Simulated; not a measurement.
# As2BRu2, PBE: a self-consistent calculation at fixed positions

Program: an electronic-structure code (development build), plane waves with its own PAW datasets. The cell is a slab in vacuum. It was generated, and needn't be a real material.

## Input

Lengths are in Å, energies in eV and positions fractional. Keys for the starting density, mixing and convergence are left out.

```yaml
crystal:
  lattice:
    - [5.046691, 0.0, 0.0]
    - [0.011536, 5.967666, 0.0]
    - [0.0, 0.0, 12.178383]
  atoms:
    - { symbol: As, position: [0.245285, 0.293021, 0.042972] }
    - { symbol: As, position: [0.275926, 0.915865, 0.151596] }
    - { symbol: B, position: [0.771135, 0.127075, 0.091756] }
    - { symbol: Ru, position: [0.011573, 0.574946, 0.093429] }
    - { symbol: Ru, position: [0.508198, 0.618602, 0.104754] }
kpoints:
  mp_grid: { grid: [4, 3, 1], shift: [0.5, 0.0, 0.0] }
magnetization:
  spin_polarized: false
scf:
  occupations: { method: fermi_dirac }
  lower_state_search: "off"
hamiltonian:
  pseudopotentials: { kind: paw }
  xc: pbe
basis:
  ecutwfc: 420
```

## Result

- Free energy: -21616.4043 eV per cell, -4323.2809 eV per atom (its zero depends on the PAW datasets)
- Energy extrapolated to zero smearing: -21616.3275 eV per cell
- Valence electrons: 65
- k-points at the start of the run: 6
- Spin: not polarised

Electrons near each atom are the smooth valence density's integral over a sphere (radii in Å: As 1.40, B 1.15, Ru 1.40). The spheres may overlap, only waves up to 11 Å⁻¹ are summed, and the values aren't ionic charges.

| Atom | Electrons |
|---|---|
| As 1 | 14.35 |
| As 2 | 14.20 |
| B 3 | 1.94 |
| Ru 4 | 15.27 |
| Ru 5 | 15.22 |

Long-wave Fourier components of the smooth valence density, as its integral over the cell times exp(-iG·r), in electrons:

| h k l | d, Å | Re | Im |
|---|---|---|---|
| 0 0 1 | 12.178 | 49.9 | -35.3 |
| 0 0 2 | 6.089 | 16.9 | -48.0 |
| 0 1 0 | 5.968 | -13.1 | 8.01 |
| 0 1 1 | 5.359 | -3.32 | 6.50 |
| 0 1 -1 | 5.359 | -23.5 | -0.92 |
| 1 0 0 | 5.047 | -1.42 | -23.5 |
| 1 0 1 | 4.662 | -12.4 | -15.5 |
| 1 0 -1 | 4.662 | 12.3 | -19.8 |
| 0 1 2 | 4.262 | -0.39 | 1.29 |
| 0 1 -2 | 4.262 | -23.8 | -17.6 |
| 0 0 3 | 4.059 | -10.4 | -36.3 |
| 1 0 2 | 3.886 | -12.9 | -3.74 |
| 1 0 -2 | 3.886 | 18.0 | -7.61 |
| 1 1 0 | 3.857 | -7.50 | -9.25 |

This state isn't known to be the ground state.
